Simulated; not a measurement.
# Hg2V2O8, r2SCAN: a self-consistent calculation at fixed positions

Program: an electronic-structure code (development build), plane waves with its own PAW datasets. The cell is a known structure type with other elements put in, at an estimated volume. It was generated, and needn't be a real material.

## Input

Lengths are in Å, energies in eV and positions fractional. Keys for the starting density, mixing and convergence are left out.

```yaml
crystal:
  lattice:
    - [0.0, 5.872654, 0.0]
    - [5.548181, -2.936327, 0.0]
    - [1.977617, 0.0, -4.623246]
  atoms:
    - { symbol: Hg, position: [0.5, 0.5, 0.0] }
    - { symbol: Hg, position: [0.0, 0.5, 0.5] }
    - { symbol: V, position: [0.1879, 0.0, 0.75] }
    - { symbol: V, position: [0.8121, 0.0, 0.25] }
    - { symbol: O, position: [0.1884, 0.1932, 0.9721] }
    - { symbol: O, position: [0.9952, 0.8068, 0.5279] }
    - { symbol: O, position: [0.8116, 0.8068, 0.0279] }
    - { symbol: O, position: [0.0048, 0.1932, 0.4721] }
    - { symbol: O, position: [0.4838, 0.232, 0.5255] }
    - { symbol: O, position: [0.2518, 0.768, 0.9745] }
    - { symbol: O, position: [0.5162, 0.768, 0.4745] }
    - { symbol: O, position: [0.7482, 0.232, 0.0255] }
kpoints:
  mp_grid: { grid: [4, 4, 4], shift: [0.0, 0.0, 0.5] }
magnetization:
  spin_polarized: false
scf:
  occupations: { method: fermi_dirac, width: 0.0622 }
  lower_state_search: "off"
hamiltonian:
  pseudopotentials: { kind: paw }
  xc: r2scan
basis:
  ecutwfc: 500
```

## Result

- Free energy: -38034.5351 eV per cell, -3169.5446 eV per atom (its zero depends on the PAW datasets)
- Energy extrapolated to zero smearing: -38034.4938 eV per cell
- Valence electrons: 114
- k-points at the start of the run: 20
- Spin: not polarised

Electrons near each atom are the smooth valence density's integral over a sphere (radii in Å: Hg 1.40, V 1.40, O 0.95). The spheres may overlap, only waves up to 11 Å⁻¹ are summed, and the values aren't ionic charges.

| Atom | Electrons |
|---|---|
| Hg 1 | 18.63 |
| Hg 2 | 18.63 |
| V 3 | 13.98 |
| V 4 | 13.98 |
| O 5 | 5.71 |
| O 6 | 5.71 |
| O 7 | 5.71 |
| O 8 | 5.71 |
| O 9 | 5.61 |
| O 10 | 5.61 |
| O 11 | 5.61 |
| O 12 | 5.61 |

Long-wave Fourier components of the smooth valence density, as its integral over the cell times exp(-iG·r), in electrons:

| h k l | d, Å | Re | Im |
|---|---|---|---|
| 0 1 0 | 5.101 | -1.72 | 0.00 |
| 1 0 0 | 5.090 | 12.1 | 0.00 |
| 1 -1 0 | 5.090 | 12.1 | 0.00 |
| 1 0 1 | 3.815 | -4.86 | 0.00 |
| 1 -1 -1 | 3.815 | 4.86 | 0.00 |
| 1 0 -1 | 3.130 | -40.8 | 0.00 |
| 1 -1 1 | 3.130 | 40.8 | 0.00 |
| 1 1 1 | 2.985 | 39.4 | 0.00 |
| 1 -2 -1 | 2.985 | -39.4 | 0.00 |
| 1 1 0 | 2.943 | 9.16 | 0.00 |
| 1 -2 0 | 2.943 | 9.16 | 0.00 |
| 2 -1 0 | 2.936 | -30.3 | 0.00 |
| 0 2 0 | 2.550 | 8.64 | 0.00 |
| 2 0 0 | 2.545 | 13.2 | 0.00 |

This state isn't known to be the ground state.
